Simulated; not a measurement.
# Sc2Si2Sm2, PBE: a self-consistent calculation at fixed positions

Program: an electronic-structure code (development build), plane waves with its own PAW datasets. The cell matches entry 1536911 of the Crystallography Open Database, at 0.990 times its volume per atom.

## Input

Lengths are in Å, energies in eV and positions fractional. Keys for the starting density, mixing and convergence are left out.

```yaml
crystal:
  lattice:
    - [0.0, 4.241191, 0.0]
    - [4.241191, 0.0, 0.0]
    - [2.120596, 2.120596, -7.754751]
  atoms:
    - { symbol: Sc, position: [0.5, 0.0, 0.0] }
    - { symbol: Sc, position: [0.0, 0.5, 0.0] }
    - { symbol: Si, position: [0.12, 0.12, 0.76] }
    - { symbol: Si, position: [0.88, 0.88, 0.24] }
    - { symbol: Sm, position: [0.3249, 0.3249, 0.3502] }
    - { symbol: Sm, position: [0.6751, 0.6751, 0.6498] }
kpoints:
  mp_grid: { grid: [5, 5, 3], shift: [0.5, 0.5, 0.0] }
magnetization:
  spin_polarized: false
scf:
  occupations: { method: fermi_dirac }
  lower_state_search: "off"
hamiltonian:
  pseudopotentials: { kind: paw }
  xc: pbe
basis:
  ecutwfc: 420
```

## Result

- Free energy: -22026.9065 eV per cell, -3671.1511 eV per atom (its zero depends on the PAW datasets)
- Energy extrapolated to zero smearing: -22026.0565 eV per cell
- Valence electrons: 62
- k-points at the start of the run: 24
- Spin: not polarised

Electrons near each atom are the smooth valence density's integral over a sphere (radii in Å: Sc 1.40, Si 1.40, Sm 1.40). The spheres may overlap, only waves up to 11 Å⁻¹ are summed, and the values aren't ionic charges.

| Atom | Electrons |
|---|---|
| Sc 1 | 9.65 |
| Sc 2 | 9.65 |
| Si 3 | 3.36 |
| Si 4 | 3.36 |
| Sm 5 | 13.68 |
| Sm 6 | 13.68 |

Long-wave Fourier components of the smooth valence density, as its integral over the cell times exp(-iG·r), in electrons:

| h k l | d, Å | Re | Im |
|---|---|---|---|
| 0 0 1 | 7.755 | 3.51 | 0.00 |
| 0 1 1 | 4.091 | -6.99 | 0.00 |
| 0 1 0 | 4.091 | -6.99 | 0.00 |
| 1 0 0 | 4.091 | -6.99 | 0.00 |
| 1 0 1 | 4.091 | -6.99 | 0.00 |
| 0 0 2 | 3.877 | 4.69 | 0.00 |
| 0 1 2 | 3.279 | 16.7 | 0.00 |
| 0 1 -1 | 3.279 | 16.7 | 0.00 |
| 1 0 2 | 3.279 | 16.7 | 0.00 |
| 1 0 -1 | 3.279 | 16.7 | 0.00 |
| 1 1 1 | 2.999 | 6.94 | 0.00 |
| 1 -1 0 | 2.999 | 6.94 | 0.00 |
| 1 1 0 | 2.797 | -21.2 | 0.00 |
| 1 1 2 | 2.797 | -21.2 | 0.00 |

This state isn't known to be the ground state.
